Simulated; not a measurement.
# Sn, PBE: a self-consistent calculation at fixed positions

Program: an electronic-structure code (development build), plane waves with its own PAW datasets. The system is an isolated atom, molecule or cluster in a periodic box.

## Input

Lengths are in Å, energies in eV and positions fractional. Keys for the starting density, mixing and convergence are left out.

```yaml
crystal:
  lattice:
    - [8.906971, 0.0, 0.0]
    - [0.0, 8.7832, 0.0]
    - [0.0, 0.0, 8.830568]
  atoms:
    - { symbol: Sn, position: [0.236916, 0.45712, 0.485684] }
kpoints:
  mp_grid: { grid: [1, 1, 1], shift: [0.0, 0.0, 0.0] }
magnetization:
  spin_polarized: false
scf:
  occupations: { method: fermi_dirac }
  lower_state_search: "off"
hamiltonian:
  pseudopotentials: { kind: paw }
  xc: pbe
basis:
  ecutwfc: 420
```

## Result

- Free energy: -6020.7439 eV per cell, -6020.7439 eV per atom (its zero depends on the PAW datasets)
- Energy extrapolated to zero smearing: -6020.5529 eV per cell
- Valence electrons: 14
- k-points at the start of the run: 1
- Spin: not polarised

Electrons near each atom are the smooth valence density's integral over a sphere (radii in Å: Sn 1.40). The spheres may overlap, only waves up to 11 Å⁻¹ are summed, and the values aren't ionic charges.

| Atom | Electrons |
|---|---|
| Sn 1 | 11.96 |

Long-wave Fourier components of the smooth valence density, as its integral over the cell times exp(-iG·r), in electrons:

| h k l | d, Å | Re | Im |
|---|---|---|---|
| 1 0 0 | 8.907 | 1.06 | -12.9 |
| 0 0 1 | 8.831 | -12.8 | -1.16 |
| 0 1 0 | 8.783 | -12.4 | -3.43 |
| 1 0 1 | 6.271 | -2.05 | 11.8 |
| 1 0 -1 | 6.271 | 0.09 | 12.0 |
| 1 1 0 | 6.254 | -4.12 | 11.2 |
| 1 -1 0 | 6.254 | 2.22 | 11.7 |
| 0 1 1 | 6.227 | 11.2 | 4.20 |
| 0 1 -1 | 6.227 | 11.8 | 2.13 |
| 1 1 1 | 5.104 | 4.77 | -10.1 |
| 1 1 -1 | 5.104 | 2.89 | -10.8 |
| 1 -1 1 | 5.104 | -1.08 | -11.1 |
| 1 -1 -1 | 5.104 | -3.05 | -10.7 |
| 2 0 0 | 4.454 | -10.3 | -1.72 |

This state isn't known to be the ground state.
